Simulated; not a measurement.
# Ge4Zn4P8, r2SCAN: a self-consistent calculation at fixed positions

Program: an electronic-structure code (development build), plane waves with its own PAW datasets. The cell is a slab in vacuum. It was generated, and needn't be a real material.

## Input

Lengths are in Å, energies in eV and positions fractional. Keys for the starting density, mixing and convergence are left out.

```yaml
crystal:
  lattice:
    - [5.622939, 0.0, 0.0]
    - [2.940313, 6.06394, 0.0]
    - [0.0, 0.0, 19.552736]
  atoms:
    - { symbol: Ge, position: [0.299018, 0.44905, 0.23925] }
    - { symbol: Ge, position: [0.99444, 0.943943, 0.48199] }
    - { symbol: Ge, position: [0.580378, 0.836668, 0.170355] }
    - { symbol: Ge, position: [0.385661, 0.279476, 0.435945] }
    - { symbol: Zn, position: [0.898277, 0.227754, 0.105186] }
    - { symbol: Zn, position: [0.646401, 0.689394, 0.364658] }
    - { symbol: Zn, position: [0.205139, 0.593518, 0.050809] }
    - { symbol: Zn, position: [0.977044, 0.064065, 0.293633] }
    - { symbol: P, position: [0.238366, 0.10706, 0.205017] }
    - { symbol: P, position: [0.995478, 0.602236, 0.459581] }
    - { symbol: P, position: [0.123024, 0.269044, 0.008776] }
    - { symbol: P, position: [0.874939, 0.715998, 0.275141] }
    - { symbol: P, position: [0.777918, 0.88782, 0.077536] }
    - { symbol: P, position: [0.539527, 0.332822, 0.340259] }
    - { symbol: P, position: [0.503717, 0.533442, 0.149133] }
    - { symbol: P, position: [0.245084, 0.997047, 0.406437] }
kpoints:
  mp_grid: { grid: [4, 3, 1], shift: [0.5, 0.0, 0.0] }
magnetization:
  spin_polarized: false
scf:
  occupations: { method: fermi_dirac }
  lower_state_search: "off"
hamiltonian:
  pseudopotentials: { kind: paw }
  xc: r2scan
basis:
  ecutwfc: 500
```

## Result

- Free energy: -36582.6004 eV per cell, -2286.4125 eV per atom (its zero depends on the PAW datasets)
- Energy extrapolated to zero smearing: -36582.5000 eV per cell
- Valence electrons: 144
- k-points at the start of the run: 6
- Spin: not polarised

Electrons near each atom are the smooth valence density's integral over a sphere (radii in Å: Ge 1.40, Zn 1.40, P 1.39). The spheres may overlap, only waves up to 11 Å⁻¹ are summed, and the values aren't ionic charges.

| Atom | Electrons |
|---|---|
| Ge 1 | 13.04 |
| Ge 2 | 12.91 |
| Ge 3 | 13.39 |
| Ge 4 | 13.05 |
| Zn 5 | 11.22 |
| Zn 6 | 11.26 |
| Zn 7 | 11.08 |
| Zn 8 | 11.16 |
| P 9 | 4.72 |
| P 10 | 4.37 |
| P 11 | 4.05 |
| P 12 | 4.53 |
| P 13 | 4.36 |
| P 14 | 4.67 |
| P 15 | 4.61 |
| P 16 | 4.62 |

Long-wave Fourier components of the smooth valence density, as its integral over the cell times exp(-iG·r), in electrons:

| h k l | d, Å | Re | Im |
|---|---|---|---|
| 0 0 1 | 19.553 | -8.03 | -88.2 |
| 0 0 2 | 9.776 | 3.97 | -0.08 |
| 0 0 3 | 6.518 | -11.4 | -27.3 |
| 0 1 0 | 6.064 | 2.33 | -0.39 |
| 0 1 1 | 5.792 | -11.9 | 1.52 |
| 0 1 -1 | 5.792 | -13.3 | -0.26 |
| 0 1 2 | 5.153 | 6.66 | -0.57 |
| 0 1 -2 | 5.153 | -0.08 | -4.24 |
| 1 1 0 | 5.142 | 3.09 | 11.9 |
| 1 0 0 | 5.059 | 6.67 | -9.34 |
| 1 1 1 | 4.973 | -1.05 | -6.46 |
| 1 1 -1 | 4.973 | -3.07 | -8.16 |
| 1 0 1 | 4.898 | -0.69 | 5.29 |
| 1 0 -1 | 4.898 | 2.35 | -5.25 |

This state isn't known to be the ground state.
